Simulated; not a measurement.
# Ru4U2Si4, PBE: a self-consistent calculation at fixed positions

Program: an electronic-structure code (development build), plane waves with its own PAW datasets. The cell matches entry 1538774 of the Crystallography Open Database, at 1.007 times its volume per atom.

## Input

Lengths are in Å, energies in eV and positions fractional. Keys for the starting density, mixing and convergence are left out.

```yaml
crystal:
  lattice:
    - [-4.13375182, 4.13375182, 9.60465809]
    - [2.06687591, -2.06687591, 4.80232905]
    - [2.06687591, 2.06687591, -4.80232905]
  atoms:
    - { symbol: Ru, position: [0.375, 0.25, 0.5] }
    - { symbol: Ru, position: [0.875, 0.25, 0.5] }
    - { symbol: Ru, position: [0.125, 0.75, 0.5] }
    - { symbol: Ru, position: [0.625, 0.75, 0.5] }
    - { symbol: U, position: [0.0, 0.0, 0.0] }
    - { symbol: U, position: [0.5, 0.0, 0.0] }
    - { symbol: Si, position: [0.1855, 0.371, 0.0] }
    - { symbol: Si, position: [0.6855, 0.371, 0.0] }
    - { symbol: Si, position: [0.3145, 0.629, 0.0] }
    - { symbol: Si, position: [0.8145, 0.629, 0.0] }
kpoints:
  mp_grid: { grid: [3, 5, 6], shift: [0.0, 0.0, 0.0] }
magnetization:
  spin_polarized: true
scf:
  occupations: { method: fermi_dirac, width: 0.1443 }
hamiltonian:
  pseudopotentials: { kind: paw }
  xc: pbe
basis:
  ecutwfc: 420
```

## Result

- Free energy: -54246.0241 eV per cell, -5424.6024 eV per atom (its zero depends on the PAW datasets)
- Energy extrapolated to zero smearing: -54245.6077 eV per cell
- Valence electrons: 108
- k-points at the start of the run: 46
- Spin: collinear
- Total spin moment of the cell: about 3.7 μB

Electrons near each atom are the smooth valence density's integral over a sphere (radii in Å: Ru 1.40, U 1.40, Si 1.40). The spheres may overlap, only waves up to 11 Å⁻¹ are summed, and the values aren't ionic charges. The spin moments are the program's own, from other spheres that don't overlap.

| Atom | Electrons | Spin moment, μB |
|---|---|---|
| Ru 1 | 15.55 | -0.09 |
| Ru 2 | 15.55 | -0.09 |
| Ru 3 | 15.55 | -0.09 |
| Ru 4 | 15.55 | -0.09 |
| U 5 | 10.82 | 1.81 |
| U 6 | 10.82 | 1.81 |
| Si 7 | 4.06 | -0.01 |
| Si 8 | 4.06 | -0.01 |
| Si 9 | 4.06 | -0.01 |
| Si 10 | 4.06 | -0.01 |

Long-wave Fourier components of the smooth valence density, as the integral over the cell of the density times exp(-iG·r), in electrons:

| h k l | d, Å | Re | Im |
|---|---|---|---|
| 2 1 -1 | 4.802 | -33.8 | 0.00 |
| 0 1 -1 | 3.797 | 10.1 | 0.00 |
| 0 1 0 | 3.797 | 10.1 | 0.00 |
| 2 0 -1 | 3.797 | 10.1 | 0.00 |
| 2 0 0 | 3.797 | 10.1 | 0.00 |
| 2 -1 0 | 2.923 | -23.5 | 0.00 |
| 0 0 1 | 2.923 | -23.5 | 0.00 |
| 2 2 -2 | 2.531 | 9.63 | 0.00 |
| 2 2 -1 | 2.531 | 9.63 | 0.00 |
| 4 1 -2 | 2.531 | 9.63 | 0.00 |
| 4 1 -1 | 2.531 | 9.63 | 0.00 |
| 0 2 -1 | 2.497 | 39.1 | 0.00 |
| 2 1 -2 | 2.497 | 39.1 | 0.00 |
| 4 0 -1 | 2.497 | 39.1 | 0.00 |

This state isn't known to be the ground state. An open f shell has many self-consistent states, and a run often ends in a higher one.
